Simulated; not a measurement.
# B2La2N2Ni2, HSE06: a self-consistent calculation at fixed positions

Program: an electronic-structure code (development build), plane waves with its own PAW datasets. The cell is strained, with displaced atoms. It was generated, and needn't be a real material.

## Input

Lengths are in Å, energies in eV and positions fractional. Keys for the starting density, mixing and convergence are left out.

```yaml
crystal:
  lattice:
    - [3.751141, -0.015288, 0.012795]
    - [-0.015288, 3.804025, -0.000829]
    - [0.026207, -0.001699, 7.573443]
  atoms:
    - { symbol: B, position: [0.735939, 0.755081, 0.433216] }
    - { symbol: B, position: [0.207936, 0.20124, 0.565714] }
    - { symbol: La, position: [0.272626, 0.252674, 0.164407] }
    - { symbol: La, position: [0.687912, 0.760536, 0.814481] }
    - { symbol: "N", position: [0.754157, 0.83102, 0.178953] }
    - { symbol: "N", position: [0.28191, 0.301953, 0.833258] }
    - { symbol: Ni, position: [0.709379, 0.22998, 0.47051] }
    - { symbol: Ni, position: [0.251254, 0.715073, 0.520889] }
kpoints:
  mp_grid: { grid: [3, 3, 2], shift: [0, 0, 0] }
magnetization:
  spin_polarized: false
scf:
  occupations: { method: fermi_dirac }
hamiltonian:
  pseudopotentials: { kind: paw }
  xc: hse06
basis:
  ecutwfc: 420
```

## Result

The hybrid ran on the mesh above. Its free energy and density were then corrected to a 5×5×3 mesh, by adding the change that a PBE run showed between the two meshes.

- Free energy: -25267.8506 eV per cell, -3158.4813 eV per atom (its zero depends on the PAW datasets)
- Valence electrons: 74
- k-points at the start of the run: 10
- Spin: not polarised

Electrons near each atom are the smooth valence density's integral over a sphere (radii in Å: B 1.15, La 1.40, N 1.02, Ni 1.38). The spheres may overlap, only waves up to 11 Å⁻¹ are summed, and the values aren't ionic charges.

| Atom | Electrons |
|---|---|
| B 1 | 3.13 |
| B 2 | 2.99 |
| La 3 | 8.27 |
| La 4 | 8.30 |
| N 5 | 4.74 |
| N 6 | 4.77 |
| Ni 7 | 18.58 |
| Ni 8 | 18.60 |

Long-wave Fourier components of the smooth valence density, as its integral over the cell times exp(-iG·r), in electrons:

| h k l | d, Å | Re | Im |
|---|---|---|---|
| 0 0 1 | 7.573 | -26.0 | -0.54 |
| 0 1 0 | 3.804 | 0.20 | -0.47 |
| 0 0 2 | 3.787 | 19.9 | 1.00 |
| 1 0 0 | 3.751 | -7.24 | -0.72 |
| 0 1 -1 | 3.400 | 6.91 | 2.02 |
| 0 1 1 | 3.399 | -4.66 | -3.87 |
| 1 0 1 | 3.370 | 6.20 | -1.37 |
| 1 0 -1 | 3.352 | -2.06 | 0.59 |
| 0 1 -2 | 2.684 | -7.48 | 0.17 |
| 0 1 2 | 2.683 | 4.47 | -1.52 |
| 1 -1 0 | 2.682 | -11.2 | 4.21 |
| 1 0 2 | 2.674 | -10.8 | -4.31 |
| 1 1 0 | 2.660 | 11.0 | 9.50 |
| 1 0 -2 | 2.656 | 7.40 | 0.75 |

This state isn't known to be the ground state.
